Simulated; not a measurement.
# NTm, PBE: a self-consistent calculation at fixed positions

Program: an electronic-structure code (development build), plane waves with its own PAW datasets. The cell is a known structure type with other elements put in, at an estimated volume. It was generated, and needn't be a real material.

## Input

Lengths are in Å, energies in eV and positions fractional. Keys for the starting density, mixing and convergence are left out.

```yaml
crystal:
  lattice:
    - [3.195611, 0.0, 0.0]
    - [0.0, 3.195611, 0.0]
    - [0.0, 0.0, 3.195611]
  atoms:
    - { symbol: "N", position: [0.5, 0.5, 0.5] }
    - { symbol: Tm, position: [0.0, 0.0, 0.0] }
kpoints:
  mp_grid: { grid: [6, 6, 6], shift: [0.5, 0.5, 0.5] }
magnetization:
  spin_polarized: false
scf:
  occupations: { method: fermi_dirac, width: 0.0229 }
  lower_state_search: "off"
hamiltonian:
  pseudopotentials: { kind: paw }
  xc: pbe
basis:
  ecutwfc: 420
```

## Result

- Free energy: -13295.8718 eV per cell, -6647.9359 eV per atom (its zero depends on the PAW datasets)
- Energy extrapolated to zero smearing: -13295.8635 eV per cell
- Valence electrons: 28
- k-points at the start of the run: 10
- Spin: not polarised

Electrons near each atom are the smooth valence density's integral over a sphere (radii in Å: N 1.02, Tm 1.40). The spheres may overlap, only waves up to 11 Å⁻¹ are summed, and the values aren't ionic charges.

| Atom | Electrons |
|---|---|
| N 1 | 4.55 |
| Tm 2 | 20.83 |

Long-wave Fourier components of the smooth valence density, as its integral over the cell times exp(-iG·r), in electrons:

| h k l | d, Å | Re | Im |
|---|---|---|---|
| 0 0 1 | 3.196 | 12.7 | 0.00 |
| 0 1 0 | 3.196 | 12.7 | 0.00 |
| 1 0 0 | 3.196 | 12.7 | 0.00 |
| 0 1 1 | 2.260 | 15.4 | 0.00 |
| 0 1 -1 | 2.260 | 15.4 | 0.00 |
| 1 0 1 | 2.260 | 15.4 | 0.00 |
| 1 0 -1 | 2.260 | 15.4 | 0.00 |
| 1 1 0 | 2.260 | 15.4 | 0.00 |
| 1 -1 0 | 2.260 | 15.4 | 0.00 |
| 1 1 1 | 1.845 | 9.14 | 0.00 |
| 1 1 -1 | 1.845 | 9.14 | 0.00 |
| 1 -1 1 | 1.845 | 9.14 | 0.00 |
| 1 -1 -1 | 1.845 | 9.14 | 0.00 |
| 0 0 2 | 1.598 | 10.1 | 0.00 |

This state isn't known to be the ground state.
